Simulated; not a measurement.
# V4Eu2, r2SCAN: a self-consistent calculation at fixed positions

Program: an electronic-structure code (development build), plane waves with its own PAW datasets. The cell is a known structure type with other elements put in, then strained and with its atoms displaced. It was generated, and needn't be a real material.

## Input

Lengths are in Å, energies in eV and positions fractional. Keys for the starting density, mixing and convergence are left out.

```yaml
crystal:
  lattice:
    - [-0.015404, 4.144785, 4.247277]
    - [4.116255, -0.010739, 4.242612]
    - [4.085123, 4.108987, 0.020394]
  atoms:
    - { symbol: V, position: [0.638379, 0.616251, 0.616814] }
    - { symbol: V, position: [0.130387, 0.630898, 0.618389] }
    - { symbol: V, position: [0.628467, 0.625317, 0.133669] }
    - { symbol: V, position: [0.629261, 0.12334, 0.617733] }
    - { symbol: Eu, position: [0.002473, 0.005599, 0.001513] }
    - { symbol: Eu, position: [0.253263, 0.243079, 0.263566] }
kpoints:
  mp_grid: { grid: [4, 4, 4], shift: [0.0, 0.5, 0.0] }
magnetization:
  spin_polarized: false
scf:
  occupations: { method: fermi_dirac }
  lower_state_search: standard
hamiltonian:
  pseudopotentials: { kind: paw }
  xc: r2scan
basis:
  ecutwfc: 500
```

## Result

- Free energy: -29208.6947 eV per cell, -4868.1158 eV per atom (its zero depends on the PAW datasets)
- Energy extrapolated to zero smearing: -29208.3541 eV per cell
- Valence electrons: 86
- k-points at the start of the run: 32
- Spin: not polarised

Electrons near each atom are the smooth valence density's integral over a sphere (radii in Å: V 1.40, Eu 1.40). The spheres may overlap, only waves up to 11 Å⁻¹ are summed, and the values aren't ionic charges.

| Atom | Electrons |
|---|---|
| V 1 | 11.81 |
| V 2 | 11.80 |
| V 3 | 11.81 |
| V 4 | 11.80 |
| Eu 5 | 14.66 |
| Eu 6 | 14.66 |

Long-wave Fourier components of the smooth valence density, as its integral over the cell times exp(-iG·r), in electrons:

| h k l | d, Å | Re | Im |
|---|---|---|---|
| 1 0 0 | 4.822 | -1.55 | 2.60 |
| 0 1 0 | 4.815 | -1.52 | 1.56 |
| 1 1 1 | 4.798 | -2.02 | -2.09 |
| 0 0 1 | 4.767 | -4.68 | 0.48 |
| 1 1 0 | 4.235 | 0.34 | -0.93 |
| 1 0 1 | 4.132 | 0.63 | 0.95 |
| 0 1 1 | 4.108 | 1.14 | -0.01 |
| 2 1 1 | 2.966 | 18.9 | -1.29 |
| 1 2 1 | 2.954 | 18.8 | -3.21 |
| 0 1 -1 | 2.949 | 18.8 | 0.18 |
| 1 0 -1 | 2.943 | 18.7 | -0.83 |
| 1 -1 0 | 2.930 | 18.7 | -1.43 |
| 1 1 2 | 2.897 | 18.5 | -0.80 |
| 2 1 0 | 2.545 | 19.3 | 16.6 |

This state isn't known to be the ground state.
